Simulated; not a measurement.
# MgAlF4, a composed functional: a self-consistent calculation at fixed positions

Program: an electronic-structure code (development build), plane waves with its own PAW datasets. The cell is a crystal's, with a point defect. It was generated, and needn't be a real material.

## Input

Lengths are in Å, energies in eV and positions fractional. Keys for the starting density, mixing and convergence are left out.

```yaml
crystal:
  lattice:
    - [-0.06959, 0.029223, 3.299781]
    - [3.503128, -2.940924, 1.553262]
    - [3.628053, 3.006607, -1.696016]
  atoms:
    - { symbol: Mg, position: [0.997657, 0.992053, 0.000135] }
    - { symbol: Al, position: [0.009434, 0.495321, 0.505527] }
    - { symbol: F, position: [0.002287, 0.738597, 0.739503] }
    - { symbol: F, position: [0.997026, 0.268395, 0.26038] }
    - { symbol: F, position: [0.714189, 0.77779, 0.221] }
    - { symbol: F, position: [0.311462, 0.208857, 0.794544] }
kpoints:
  mp_grid: { grid: [6, 4, 4], shift: [0.0, 0.5, 0.5] }
magnetization:
  spin_polarized: false
scf:
  occupations: { method: fermi_dirac, width: 0.0105 }
  lower_state_search: "off"
hamiltonian:
  pseudopotentials: { kind: paw }
  xc: { exchange: { slater: 0.48, pbe: 0.52 }, correlation: lyp }
basis:
  ecutwfc: 420
```

## Result

- Free energy: -5626.7608 eV per cell, -937.7935 eV per atom (its zero depends on the PAW datasets)
- Energy extrapolated to zero smearing: -5626.7608 eV per cell
- Valence electrons: 41
- k-points at the start of the run: 48
- Spin: not polarised

Electrons near each atom are the smooth valence density's integral over a sphere (radii in Å: Mg 1.40, Al 1.40, F 0.96). The spheres may overlap, only waves up to 11 Å⁻¹ are summed, and the values aren't ionic charges.

| Atom | Electrons |
|---|---|
| Mg 1 | 9.90 |
| Al 2 | 5.16 |
| F 3 | 6.81 |
| F 4 | 6.80 |
| F 5 | 6.81 |
| F 6 | 6.80 |

Long-wave Fourier components of the smooth valence density, as its integral over the cell times exp(-iG·r), in electrons:

| h k l | d, Å | Re | Im |
|---|---|---|---|
| 0 0 1 | 4.622 | 8.88 | -0.11 |
| 0 1 0 | 4.536 | 8.33 | 0.50 |
| 0 1 1 | 3.563 | 8.35 | 0.54 |
| 1 0 -1 | 3.041 | -5.19 | 0.47 |
| 0 1 -1 | 2.988 | 8.65 | -0.75 |
| 1 1 0 | 2.946 | -4.98 | 0.91 |
| 1 0 0 | 2.909 | 14.8 | 0.38 |
| 1 1 -1 | 2.865 | 16.4 | 0.22 |
| 0 0 2 | 2.311 | -11.0 | 0.80 |
| 1 -1 -1 | 2.284 | -5.33 | -0.23 |
| 1 0 -2 | 2.284 | -4.18 | 0.05 |
| 0 2 0 | 2.268 | -10.8 | 0.33 |
| 1 1 1 | 2.224 | -5.45 | 0.83 |
| 0 1 2 | 2.222 | 10.2 | 0.13 |

This state isn't known to be the ground state.
